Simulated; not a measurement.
# O4IPrBi2, PBE: a self-consistent calculation at fixed positions

Program: an electronic-structure code (development build), plane waves with its own PAW datasets. The cell is a slab in vacuum. It was generated, and needn't be a real material.

## Input

Lengths are in Å, energies in eV and positions fractional. Keys for the starting density, mixing and convergence are left out.

```yaml
crystal:
  lattice:
    - [9.467286, 0.0, 0.0]
    - [0.087242, 4.102821, 0.0]
    - [0.0, 0.0, 15.630389]
  atoms:
    - { symbol: O, position: [0.8566, 0.491901, 0.185713] }
    - { symbol: O, position: [0.849889, 0.992489, 0.065838] }
    - { symbol: O, position: [0.154638, 0.465376, 0.186945] }
    - { symbol: O, position: [0.158778, 0.975662, 0.067072] }
    - { symbol: I, position: [0.516125, 0.000213, 0.187393] }
    - { symbol: Pr, position: [0.005575, 0.993816, 0.191073] }
    - { symbol: Bi, position: [0.740695, 0.506469, 0.058258] }
    - { symbol: Bi, position: [0.265859, 0.488985, 0.055779] }
kpoints:
  mp_grid: { grid: [2, 5, 1], shift: [0.5, 0.0, 0.0] }
magnetization:
  spin_polarized: false
scf:
  occupations: { method: fermi_dirac }
  lower_state_search: "off"
hamiltonian:
  pseudopotentials: { kind: paw }
  xc: pbe
basis:
  ecutwfc: 420
```

## Result

- Free energy: -41510.5966 eV per cell, -5188.8246 eV per atom (its zero depends on the PAW datasets)
- Energy extrapolated to zero smearing: -41510.3206 eV per cell
- Valence electrons: 84
- k-points at the start of the run: 5
- Spin: not polarised

Electrons near each atom are the smooth valence density's integral over a sphere (radii in Å: O 0.95, I 1.40, Pr 1.40, Bi 1.40). The spheres may overlap, only waves up to 11 Å⁻¹ are summed, and the values aren't ionic charges.

| Atom | Electrons |
|---|---|
| O 1 | 5.54 |
| O 2 | 5.56 |
| O 3 | 5.53 |
| O 4 | 5.56 |
| I 5 | 15.02 |
| Pr 6 | 10.31 |
| Bi 7 | 12.59 |
| Bi 8 | 12.59 |

Long-wave Fourier components of the smooth valence density, as the integral over the cell of the density times exp(-iG·r), in electrons:

| h k l | d, Å | Re | Im |
|---|---|---|---|
| 0 0 1 | 15.630 | 53.6 | -53.2 |
| 1 0 0 | 9.465 | 7.07 | 0.84 |
| 1 0 1 | 8.096 | 5.98 | -3.93 |
| 1 0 -1 | 8.096 | 4.04 | 4.37 |
| 0 0 2 | 7.815 | 0.38 | -53.2 |
| 1 0 2 | 6.026 | 2.08 | -5.68 |
| 1 0 -2 | 6.026 | 0.42 | 3.96 |
| 0 0 3 | 5.210 | -17.4 | -17.4 |
| 2 0 0 | 4.733 | -7.04 | -1.99 |
| 1 0 3 | 4.564 | -0.53 | -4.33 |
| 1 0 -3 | 4.564 | -0.31 | 1.98 |
| 2 0 1 | 4.529 | -19.0 | -7.84 |
| 2 0 -1 | 4.529 | -14.1 | 7.67 |
| 0 1 0 | 4.103 | 0.29 | -0.38 |

This state isn't known to be the ground state. Spin polarisation was switched off, and a magnetic state may lie much lower.
